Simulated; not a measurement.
# SnH6K2O6, PBE: a self-consistent calculation at fixed positions

Program: an electronic-structure code (development build), plane waves with its own PAW datasets. The cell is strained, with displaced atoms. It was generated, and needn't be a real material.

## Input

Lengths are in Å, energies in eV and positions fractional. Keys for the starting density, mixing and convergence are left out.

```yaml
crystal:
  lattice:
    - [3.396868, 1.752662, 4.447966]
    - [-3.025257, 1.777119, 4.152594]
    - [0.206987, -3.523263, 4.297394]
  atoms:
    - { symbol: Sn, position: [0.994905, 0.000885, 0.000412] }
    - { symbol: H, position: [0.237957, 0.362853, 0.791668] }
    - { symbol: H, position: [0.796302, 0.241057, 0.361348] }
    - { symbol: H, position: [0.354721, 0.808837, 0.23926] }
    - { symbol: H, position: [0.770273, 0.638393, 0.202585] }
    - { symbol: H, position: [0.209526, 0.760978, 0.641405] }
    - { symbol: H, position: [0.650359, 0.195153, 0.761469] }
    - { symbol: K, position: [0.290366, 0.286394, 0.291181] }
    - { symbol: K, position: [0.712003, 0.717823, 0.70711] }
    - { symbol: O, position: [0.302524, 0.172975, 0.79654] }
    - { symbol: O, position: [0.792638, 0.297925, 0.179239] }
    - { symbol: O, position: [0.184061, 0.791169, 0.292975] }
    - { symbol: O, position: [0.709303, 0.813498, 0.218076] }
    - { symbol: O, position: [0.204338, 0.705076, 0.828132] }
    - { symbol: O, position: [0.821655, 0.203161, 0.706878] }
kpoints:
  mp_grid: { grid: [4, 4, 4], shift: [0.0, 0.5, 0.5] }
magnetization:
  spin_polarized: false
scf:
  occupations: { method: fermi_dirac }
  lower_state_search: "off"
hamiltonian:
  pseudopotentials: { kind: paw }
  xc: pbe
basis:
  ecutwfc: 420
```

## Result

- Free energy: -12603.5624 eV per cell, -840.2375 eV per atom (its zero depends on the PAW datasets)
- Energy extrapolated to zero smearing: -12603.5624 eV per cell
- Valence electrons: 74
- k-points at the start of the run: 32
- Spin: not polarised

Electrons near each atom are the smooth valence density's integral over a sphere (radii in Å: Sn 1.40, H 0.66, K 1.40, O 0.95). The spheres may overlap, only waves up to 11 Å⁻¹ are summed, and the values aren't ionic charges.

| Atom | Electrons |
|---|---|
| Sn 1 | 13.14 |
| H 2 | 1.09 |
| H 3 | 1.10 |
| H 4 | 1.12 |
| H 5 | 1.22 |
| H 6 | 1.08 |
| H 7 | 1.16 |
| K 8 | 7.89 |
| K 9 | 7.90 |
| O 10 | 5.90 |
| O 11 | 5.94 |
| O 12 | 5.90 |
| O 13 | 5.97 |
| O 14 | 5.94 |
| O 15 | 5.93 |

Long-wave Fourier components of the smooth valence density, as its integral over the cell times exp(-iG·r), in electrons:

| h k l | d, Å | Re | Im |
|---|---|---|---|
| 1 0 0 | 5.171 | 11.8 | 0.42 |
| 0 1 0 | 4.919 | 12.1 | 0.28 |
| 0 0 1 | 4.888 | 11.5 | -0.29 |
| 1 0 1 | 4.346 | 8.85 | -0.41 |
| 1 1 1 | 4.286 | 12.3 | 0.24 |
| 1 1 0 | 4.087 | 8.30 | 0.42 |
| 0 1 1 | 4.009 | 8.48 | 0.47 |
| 1 -1 0 | 3.201 | 8.27 | -0.10 |
| 0 1 -1 | 3.099 | 7.85 | -0.90 |
| 1 0 -1 | 3.078 | 8.51 | -0.25 |
| 2 1 1 | 2.869 | 4.35 | 1.00 |
| 1 1 2 | 2.745 | 4.31 | -0.18 |
| 1 -1 1 | 2.731 | 4.78 | -0.53 |
| 1 2 1 | 2.686 | 4.26 | 0.38 |

This state isn't known to be the ground state.
